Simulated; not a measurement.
# Zn4Cr8S16, a composed functional: a self-consistent calculation at fixed positions

Program: an electronic-structure code (development build), plane waves with its own PAW datasets. The cell is a slab in vacuum. It was generated, and needn't be a real material.

## Input

Lengths are in Å, energies in eV and positions fractional. Keys for the starting density, mixing and convergence are left out.

```yaml
crystal:
  lattice:
    - [7.118745, 0.0, 0.0]
    - [-3.740136, -6.08172, 0.0]
    - [0.0, 0.0, 22.939324]
  atoms:
    - { symbol: Zn, position: [0.302335, 0.12671, 0.12926] }
    - { symbol: Zn, position: [0.685209, 0.844495, 0.369959] }
    - { symbol: Zn, position: [0.977022, 0.555977, 0.085052] }
    - { symbol: Zn, position: [0.337748, 0.192373, 0.306552] }
    - { symbol: Cr, position: [0.839203, 0.218274, 0.219707] }
    - { symbol: Cr, position: [0.214465, 0.853167, 0.478111] }
    - { symbol: Cr, position: [0.826283, 0.75132, 0.227593] }
    - { symbol: Cr, position: [0.183307, 0.307124, 0.459432] }
    - { symbol: Cr, position: [0.643873, 0.835774, 0.108305] }
    - { symbol: Cr, position: [0.032066, 0.516642, 0.339957] }
    - { symbol: Cr, position: [0.283622, 0.640295, 0.221103] }
    - { symbol: Cr, position: [0.685096, 0.346126, 0.476794] }
    - { symbol: S, position: [0.462341, 0.491474, 0.159279] }
    - { symbol: S, position: [0.826685, 0.1306, 0.402525] }
    - { symbol: S, position: [0.734274, 0.663316, 0.034172] }
    - { symbol: S, position: [0.152759, 0.368475, 0.307774] }
    - { symbol: S, position: [0.283577, 0.214416, 0.033809] }
    - { symbol: S, position: [0.656371, 0.832748, 0.281896] }
    - { symbol: S, position: [0.272395, 0.660174, 0.030794] }
    - { symbol: S, position: [0.679098, 0.332604, 0.280936] }
    - { symbol: S, position: [0.494106, 0.000467, 0.170123] }
    - { symbol: S, position: [0.860438, 0.628505, 0.425511] }
    - { symbol: S, position: [0.784928, 0.174947, 0.037486] }
    - { symbol: S, position: [0.140921, 0.80746, 0.283238] }
    - { symbol: S, position: [0.94027, 0.019052, 0.142576] }
    - { symbol: S, position: [0.250604, 0.604778, 0.415628] }
    - { symbol: S, position: [0.964102, 0.513454, 0.177861] }
    - { symbol: S, position: [0.371657, 0.221149, 0.414013] }
kpoints:
  mp_grid: { grid: [3, 3, 1], shift: [0.5, 0.5, 0.0] }
magnetization:
  spin_polarized: false
scf:
  occupations: { method: fermi_dirac }
  lower_state_search: "off"
hamiltonian:
  pseudopotentials: { kind: paw }
  xc: { exchange: { rpw86: 0.8, pbe: 0.2 }, correlation: pbe }
basis:
  ecutwfc: 420
```

## Result

- Free energy: -55146.6510 eV per cell, -1969.5233 eV per atom (its zero depends on the PAW datasets)
- Energy extrapolated to zero smearing: -55145.8990 eV per cell
- Valence electrons: 256
- k-points at the start of the run: 5
- Spin: not polarised

Electrons near each atom are the smooth valence density's integral over a sphere (radii in Å: Zn 1.40, Cr 1.40, S 1.32). The spheres may overlap, only waves up to 11 Å⁻¹ are summed, and the values aren't ionic charges.

| Atom | Electrons |
|---|---|
| Zn 1 | 11.63 |
| Zn 2 | 12.04 |
| Zn 3 | 11.55 |
| Zn 4 | 11.53 |
| Cr 5 | 13.72 |
| Cr 6 | 12.92 |
| Cr 7 | 13.49 |
| Cr 8 | 13.60 |
| Cr 9 | 13.71 |
| Cr 10 | 14.34 |
| Cr 11 | 13.44 |
| Cr 12 | 13.23 |
| S 13 | 5.32 |
| S 14 | 5.62 |
| S 15 | 5.05 |
| S 16 | 6.00 |
| S 17 | 4.94 |
| S 18 | 5.78 |
| S 19 | 5.04 |
| S 20 | 5.49 |
| S 21 | 5.46 |
| S 22 | 5.45 |
| S 23 | 4.96 |
| S 24 | 5.51 |
| S 25 | 5.67 |
| S 26 | 5.59 |
| S 27 | 5.82 |
| S 28 | 5.57 |

Long-wave Fourier components of the smooth valence density, as its integral over the cell times exp(-iG·r), in electrons:

| h k l | d, Å | Re | Im |
|---|---|---|---|
| 0 0 1 | 22.939 | -14.6 | -163 |
| 0 0 2 | 11.470 | -6.54 | -1.84 |
| 0 0 3 | 7.646 | -24.2 | -38.8 |
| 1 -1 0 | 6.223 | -14.0 | 4.32 |
| 0 1 0 | 6.082 | -14.6 | 2.57 |
| 1 0 0 | 6.064 | 16.0 | -1.32 |
| 1 -1 1 | 6.006 | 18.3 | 18.6 |
| 1 -1 -1 | 6.006 | -5.05 | 3.57 |
| 0 1 1 | 5.879 | 14.7 | 23.8 |
| 0 1 -1 | 5.879 | 1.02 | 8.24 |
| 1 0 1 | 5.862 | -0.76 | 2.68 |
| 1 0 -1 | 5.862 | -10.2 | 26.0 |
| 0 0 4 | 5.735 | 13.4 | 13.9 |
| 1 -1 2 | 5.470 | 0.04 | -18.0 |

This state isn't known to be the ground state.
